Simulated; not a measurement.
# LuSi2Ru2, a composed functional: a self-consistent calculation at fixed positions

Program: an electronic-structure code (development build), plane waves with its own PAW datasets. The cell is strained, with displaced atoms. It was generated, and needn't be a real material.

## Input

Lengths are in Å, energies in eV and positions fractional. Keys for the starting density, mixing and convergence are left out.

```yaml
crystal:
  lattice:
    - [0.159346, 4.098824, -0.009987]
    - [4.089517, 0.159346, 0.072457]
    - [2.04194, 2.140455, -4.442851]
  atoms:
    - { symbol: Lu, position: [0.855564, 0.97103, 0.044327] }
    - { symbol: Si, position: [0.422913, 0.430815, 0.186881] }
    - { symbol: Si, position: [0.669116, 0.652785, 0.739482] }
    - { symbol: Ru, position: [0.790005, 0.319464, 0.482373] }
    - { symbol: Ru, position: [0.205934, 0.745509, 0.482978] }
kpoints:
  mp_grid: { grid: [3, 3, 3], shift: [0, 0, 0] }
magnetization:
  spin_polarized: false
scf:
  occupations: { method: fermi_dirac, width: 0.018 }
hamiltonian:
  pseudopotentials: { kind: paw }
  xc: { exchange: pbe, correlation: pbe, exx: { coeff: 0.209 } }
basis:
  ecutwfc: 420
```

## Result

The hybrid ran on the mesh above. Its free energy and density were then corrected to a 5×5×4 mesh, by adding the change that a PBE run showed between the two meshes.

- Free energy: -27762.4095 eV per cell, -5552.4819 eV per atom (its zero depends on the PAW datasets)
- Valence electrons: 65
- k-points at the start of the run: 14
- Spin: not polarised

Electrons near each atom are the smooth valence density's integral over a sphere (radii in Å: Lu 1.40, Si 1.40, Ru 1.40). The spheres may overlap, only waves up to 11 Å⁻¹ are summed, and the values aren't ionic charges.

| Atom | Electrons |
|---|---|
| Lu 1 | 23.17 |
| Si 2 | 4.43 |
| Si 3 | 5.02 |
| Ru 4 | 15.71 |
| Ru 5 | 15.85 |

Long-wave Fourier components of the smooth valence density, as its integral over the cell times exp(-iG·r), in electrons:

| h k l | d, Å | Re | Im |
|---|---|---|---|
| 0 0 1 | 4.472 | -4.60 | -8.26 |
| 0 1 0 | 3.763 | 11.0 | 5.33 |
| 1 0 1 | 3.729 | 6.66 | 10.8 |
| 1 0 0 | 3.709 | 15.3 | 16.0 |
| 0 1 1 | 3.661 | 21.5 | -2.27 |
| 1 1 1 | 3.007 | -3.08 | 13.2 |
| 1 -1 0 | 2.781 | -3.55 | 6.88 |
| 1 1 0 | 2.521 | 21.1 | 10.8 |
| 1 1 2 | 2.471 | 27.0 | 8.05 |
| 0 1 -1 | 2.450 | 17.3 | 5.29 |
| 1 0 2 | 2.417 | 18.2 | 6.05 |
| 1 0 -1 | 2.401 | 1.94 | 13.8 |
| 1 -1 1 | 2.394 | 27.9 | 11.3 |
| 0 1 2 | 2.366 | 10.6 | -5.29 |

This state isn't known to be the ground state.
